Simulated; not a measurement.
# HSnGaCaHo2O2Cl2, PBE: a self-consistent calculation at fixed positions

Program: an electronic-structure code (development build), plane waves with its own PAW datasets. The cell is a stack of two films. It was generated, and needn't be a real material.

## Input

Lengths are in Å, energies in eV and positions fractional. Keys for the starting density, mixing and convergence are left out.

```yaml
crystal:
  lattice:
    - [4.160736, 0.075891, -0.062636]
    - [-1.219878, -6.551326, 0.087304]
    - [-0.114821, -0.083475, 7.640972]
  atoms:
    - { symbol: H, position: [0.499787, 0.747274, 0.304129], spin: 0.0 }
    - { symbol: Sn, position: [0.190018, 0.13377, 0.347127], spin: 0.0 }
    - { symbol: Ga, position: [0.332306, 0.497346, 0.16917], spin: 0.0 }
    - { symbol: Ca, position: [0.639804, 0.991174, 0.054278], spin: 0.0 }
    - { symbol: Ho, position: [0.354434, 0.681193, 0.798891], spin: 4.0 }
    - { symbol: Ho, position: [0.877308, 0.319336, 0.55505], spin: 4.0 }
    - { symbol: O, position: [0.381441, 0.493725, 0.54567], spin: 0.0 }
    - { symbol: O, position: [0.864655, 0.507206, 0.804525], spin: 0.0 }
    - { symbol: Cl, position: [0.378538, 0.103779, 0.800432], spin: 0.0 }
    - { symbol: Cl, position: [0.889603, 0.882143, 0.539098], spin: 0.0 }
kpoints:
  mp_grid: { grid: [5, 3, 3], shift: [0.5, 0.0, 0.0] }
magnetization:
  spin_polarized: true
scf:
  occupations: { method: fermi_dirac }
hamiltonian:
  pseudopotentials: { kind: paw }
  xc: pbe
basis:
  ecutwfc: 420
```

## Result

- Free energy: -37577.1938 eV per cell, -3757.7194 eV per atom (its zero depends on the PAW datasets)
- Energy extrapolated to zero smearing: -37577.0711 eV per cell
- Valence electrons: 106
- k-points at the start of the run: 23
- Spin: collinear
- Total spin moment of the cell: about -0.1 μB

Electrons near each atom are the smooth valence density's integral over a sphere (radii in Å: H 0.66, Sn 1.40, Ga 1.40, Ca 1.40, Ho 1.40, O 0.95, Cl 1.28). The spheres may overlap, only waves up to 11 Å⁻¹ are summed, and the values aren't ionic charges. The spin moments are the program's own, from other spheres that don't overlap.

| Atom | Electrons | Spin moment, μB |
|---|---|---|
| H 1 | 0.58 | 0.00 |
| Sn 2 | 12.47 | 0.01 |
| Ga 3 | 11.76 | 0.00 |
| Ca 4 | 8.58 | -0.01 |
| Ho 5 | 18.99 | 3.49 |
| Ho 6 | 19.04 | -3.55 |
| O 7 | 5.58 | -0.01 |
| O 8 | 5.60 | 0.01 |
| Cl 9 | 6.32 | 0.00 |
| Cl 10 | 6.29 | 0.00 |

Long-wave Fourier components of the smooth valence density, as its integral over the cell times exp(-iG·r), in electrons:

| h k l | d, Å | Re | Im |
|---|---|---|---|
| 0 0 1 | 7.637 | -13.4 | 14.6 |
| 0 1 0 | 6.527 | -13.2 | -7.44 |
| 0 1 1 | 5.014 | -10.5 | 9.83 |
| 0 1 -1 | 4.911 | 16.6 | 30.0 |
| 1 0 0 | 4.075 | -5.23 | -14.6 |
| 0 0 2 | 3.819 | -4.30 | -3.09 |
| 1 -1 0 | 3.818 | -6.94 | 25.4 |
| 1 0 -1 | 3.634 | -15.0 | -5.56 |
| 1 0 1 | 3.558 | -25.9 | -8.78 |
| 1 -1 -1 | 3.465 | -3.80 | 26.6 |
| 1 -1 1 | 3.367 | -4.19 | -18.7 |
| 0 1 2 | 3.326 | -0.06 | -4.61 |
| 0 1 -2 | 3.266 | 15.0 | -24.9 |
| 0 2 0 | 3.264 | 6.02 | -7.61 |

This state isn't known to be the ground state. An open f shell has many self-consistent states, and a run often ends in a higher one.
